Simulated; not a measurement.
# Sb2Be2Na2, a composed functional: a self-consistent calculation at fixed positions

Program: an electronic-structure code (development build), plane waves with its own PAW datasets. The cell is strained, with displaced atoms. It was generated, and needn't be a real material.

## Input

Lengths are in Å, energies in eV and positions fractional. Keys for the starting density, mixing and convergence are left out.

```yaml
crystal:
  lattice:
    - [3.999869, 0.00987, 0.027604]
    - [-1.991387, 3.48414, -0.036766]
    - [0.062083, -0.059636, 8.92967]
  atoms:
    - { symbol: Sb, position: [0.33147, 0.668155, 0.250905] }
    - { symbol: Sb, position: [0.689278, 0.371666, 0.746394] }
    - { symbol: Be, position: [0.32947, 0.674618, 0.749231] }
    - { symbol: Be, position: [0.646512, 0.317148, 0.243854] }
    - { symbol: Na, position: [0.993281, 0.982171, 0.004194] }
    - { symbol: Na, position: [0.995351, 0.9865, 0.499649] }
kpoints:
  mp_grid: { grid: [5, 5, 2], shift: [0.0, 0.5, 0.5] }
magnetization:
  spin_polarized: false
scf:
  occupations: { method: fermi_dirac }
  lower_state_search: "off"
hamiltonian:
  pseudopotentials: { kind: paw }
  xc: { exchange: { rpw86: 0.1, slater: 0.9 }, correlation: pbesol }
basis:
  ecutwfc: 420
```

## Result

- Free energy: -15722.0029 eV per cell, -2620.3338 eV per atom (its zero depends on the PAW datasets)
- Energy extrapolated to zero smearing: -15722.0007 eV per cell
- Valence electrons: 52
- k-points at the start of the run: 25
- Spin: not polarised

Electrons near each atom are the smooth valence density's integral over a sphere (radii in Å: Sb 1.40, Be 1.31, Na 1.40). The spheres may overlap, only waves up to 11 Å⁻¹ are summed, and the values aren't ionic charges.

| Atom | Electrons |
|---|---|
| Sb 1 | 13.40 |
| Sb 2 | 13.40 |
| Be 3 | 2.04 |
| Be 4 | 2.03 |
| Na 5 | 8.30 |
| Na 6 | 8.31 |

Long-wave Fourier components of the smooth valence density, as the integral over the cell of the density times exp(-iG·r), in electrons:

| h k l | d, Å | Re | Im |
|---|---|---|---|
| 0 0 1 | 8.928 | -0.34 | -0.24 |
| 0 0 2 | 4.464 | -10.3 | -0.86 |
| 0 1 0 | 3.489 | 1.46 | 2.87 |
| 1 0 0 | 3.478 | 4.59 | 1.01 |
| 1 -1 0 | 3.462 | 3.94 | -1.48 |
| 0 1 -1 | 3.264 | -13.8 | 2.41 |
| 1 -1 1 | 3.249 | 15.7 | 0.79 |
| 1 0 1 | 3.246 | -15.9 | 0.97 |
| 0 1 1 | 3.235 | 14.1 | -1.86 |
| 1 0 -1 | 3.235 | 16.0 | -1.05 |
| 1 -1 -1 | 3.208 | -15.4 | -0.72 |
| 0 0 3 | 2.976 | 0.67 | -0.55 |
| 0 1 -2 | 2.767 | 23.2 | 0.11 |
| 1 -1 2 | 2.761 | 20.4 | -0.51 |

This state isn't known to be the ground state.
